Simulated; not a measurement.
# Cs2NaMnBr6, a composed functional: a self-consistent calculation at fixed positions

Program: an electronic-structure code (development build), plane waves with its own PAW datasets. The cell is a known structure type with other elements put in, at an estimated volume. It was generated, and needn't be a real material.

## Input

Lengths are in Å, energies in eV and positions fractional. Keys for the starting density, mixing and convergence are left out.

```yaml
crystal:
  lattice:
    - [0.0, 5.349865, 5.349865]
    - [5.349865, 0.0, 5.349865]
    - [5.349865, 5.349865, 0.0]
  atoms:
    - { symbol: Cs, position: [0.25, 0.25, 0.25] }
    - { symbol: Cs, position: [0.75, 0.75, 0.75] }
    - { symbol: Na, position: [0.5, 0.5, 0.5] }
    - { symbol: Mn, position: [0.0, 0.0, 0.0] }
    - { symbol: Br, position: [0.23135, 0.76865, 0.76865] }
    - { symbol: Br, position: [0.76865, 0.23135, 0.76865] }
    - { symbol: Br, position: [0.76865, 0.23135, 0.23135] }
    - { symbol: Br, position: [0.23135, 0.76865, 0.23135] }
    - { symbol: Br, position: [0.76865, 0.76865, 0.23135] }
    - { symbol: Br, position: [0.23135, 0.23135, 0.76865] }
kpoints:
  mp_grid: { grid: [3, 3, 3], shift: [0.0, 0.0, 0.0] }
magnetization:
  spin_polarized: false
scf:
  occupations: { method: methfessel_paxton, width: 0.0224 }
  lower_state_search: "off"
hamiltonian:
  pseudopotentials: { kind: paw }
  xc: { exchange: { slater: 0.38, pbe: 0.62 }, correlation: pbesol }
basis:
  ecutwfc: 420
```

## Result

- Free energy: -32992.2143 eV per cell, -3299.2214 eV per atom (its zero depends on the PAW datasets)
- Energy extrapolated to zero smearing: -32992.2143 eV per cell
- Valence electrons: 84
- k-points at the start of the run: 4
- Spin: not polarised

Electrons near each atom are the smooth valence density's integral over a sphere (radii in Å: Cs 1.40, Na 1.40, Mn 1.40, Br 1.40). The spheres may overlap, only waves up to 11 Å⁻¹ are summed, and the values aren't ionic charges.

| Atom | Electrons |
|---|---|
| Cs 1 | 6.67 |
| Cs 2 | 6.67 |
| Na 3 | 8.27 |
| Mn 4 | 14.45 |
| Br 5 | 6.08 |
| Br 6 | 6.08 |
| Br 7 | 6.08 |
| Br 8 | 6.08 |
| Br 9 | 6.08 |
| Br 10 | 6.08 |

Long-wave Fourier components of the smooth valence density, as its integral over the cell times exp(-iG·r), in electrons:

| h k l | d, Å | Re | Im |
|---|---|---|---|
| 0 0 1 | 6.178 | 9.43 | 0.00 |
| 0 1 0 | 6.178 | 9.43 | 0.00 |
| 1 0 0 | 6.178 | 9.43 | 0.00 |
| 1 1 1 | 6.178 | 9.43 | 0.00 |
| 0 1 1 | 5.350 | 19.6 | 0.00 |
| 1 0 1 | 5.350 | 19.6 | 0.00 |
| 1 1 0 | 5.350 | 19.6 | 0.00 |
| 0 1 -1 | 3.783 | 19.7 | 0.00 |
| 1 0 -1 | 3.783 | 19.7 | 0.00 |
| 1 1 2 | 3.783 | 19.7 | 0.00 |
| 1 2 1 | 3.783 | 19.7 | 0.00 |
| 1 -1 0 | 3.783 | 19.7 | 0.00 |
| 2 1 1 | 3.783 | 19.7 | 0.00 |
| 0 1 2 | 3.226 | 3.22 | 0.00 |

This state isn't known to be the ground state.
